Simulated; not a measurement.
# Sm2As2O8, PBE: a self-consistent calculation at fixed positions

Program: an electronic-structure code (development build), plane waves with its own PAW datasets. The cell is disordered. It was generated, and needn't be a real material.

## Input

Lengths are in Å, energies in eV and positions fractional. Keys for the starting density, mixing and convergence are left out.

```yaml
crystal:
  lattice:
    - [5.87154, -1.819591, -1.811898]
    - [-0.338655, 6.230773, 0.235087]
    - [-0.477993, -0.670443, 5.60937]
  atoms:
    - { symbol: Sm, position: [0.71036, 0.358413, 0.821783] }
    - { symbol: Sm, position: [0.188606, 0.535993, 0.532188] }
    - { symbol: As, position: [0.526926, 0.748723, 0.125807] }
    - { symbol: As, position: [0.115661, 0.015791, 0.646552] }
    - { symbol: O, position: [0.761146, 0.621695, 0.437734] }
    - { symbol: O, position: [0.281327, 0.89868, 0.239806] }
    - { symbol: O, position: [0.660843, 0.88314, 0.809747] }
    - { symbol: O, position: [0.947743, 0.778295, 0.208982] }
    - { symbol: O, position: [0.843288, 0.100869, 0.200952] }
    - { symbol: O, position: [0.667419, 0.284378, 0.299653] }
    - { symbol: O, position: [0.352623, 0.231444, 0.309508] }
    - { symbol: O, position: [0.329997, 0.339676, 0.991799] }
kpoints:
  mp_grid: { grid: [3, 3, 4], shift: [0.0, 0.5, 0.5] }
magnetization:
  spin_polarized: false
scf:
  occupations: { method: fermi_dirac }
  lower_state_search: "off"
hamiltonian:
  pseudopotentials: { kind: paw }
  xc: pbe
basis:
  ecutwfc: 420
```

## Result

- Free energy: -30712.8925 eV per cell, -2559.4077 eV per atom (its zero depends on the PAW datasets)
- Energy extrapolated to zero smearing: -30712.0104 eV per cell
- Valence electrons: 110
- k-points at the start of the run: 18
- Spin: not polarised

Electrons near each atom are the smooth valence density's integral over a sphere (radii in Å: Sm 1.40, As 1.40, O 0.95). The spheres may overlap, only waves up to 11 Å⁻¹ are summed, and the values aren't ionic charges.

| Atom | Electrons |
|---|---|
| Sm 1 | 13.45 |
| Sm 2 | 13.51 |
| As 3 | 13.50 |
| As 4 | 13.46 |
| O 5 | 5.35 |
| O 6 | 5.29 |
| O 7 | 5.35 |
| O 8 | 5.32 |
| O 9 | 5.31 |
| O 10 | 5.28 |
| O 11 | 5.27 |
| O 12 | 5.37 |

Long-wave Fourier components of the smooth valence density, as its integral over the cell times exp(-iG·r), in electrons:

| h k l | d, Å | Re | Im |
|---|---|---|---|
| 0 1 0 | 5.732 | -1.08 | 2.08 |
| 1 0 0 | 5.583 | -5.49 | 0.83 |
| 0 0 1 | 5.244 | -3.46 | -7.91 |
| 1 -1 0 | 5.122 | 6.27 | -3.55 |
| 1 0 -1 | 4.826 | -18.8 | 5.97 |
| 0 1 -1 | 4.353 | -6.07 | 2.97 |
| 1 -1 -1 | 3.984 | -2.35 | 7.18 |
| 0 1 1 | 3.518 | 13.0 | -1.60 |
| 1 1 -1 | 3.456 | -2.63 | -11.6 |
| 1 -1 1 | 3.411 | 4.84 | 8.55 |
| 1 1 0 | 3.392 | 8.56 | -4.91 |
| 1 0 1 | 3.263 | -16.6 | 20.7 |
| 1 -2 0 | 3.086 | 26.7 | -4.92 |
| 2 -1 -1 | 3.024 | -17.9 | -25.2 |

This state isn't known to be the ground state.
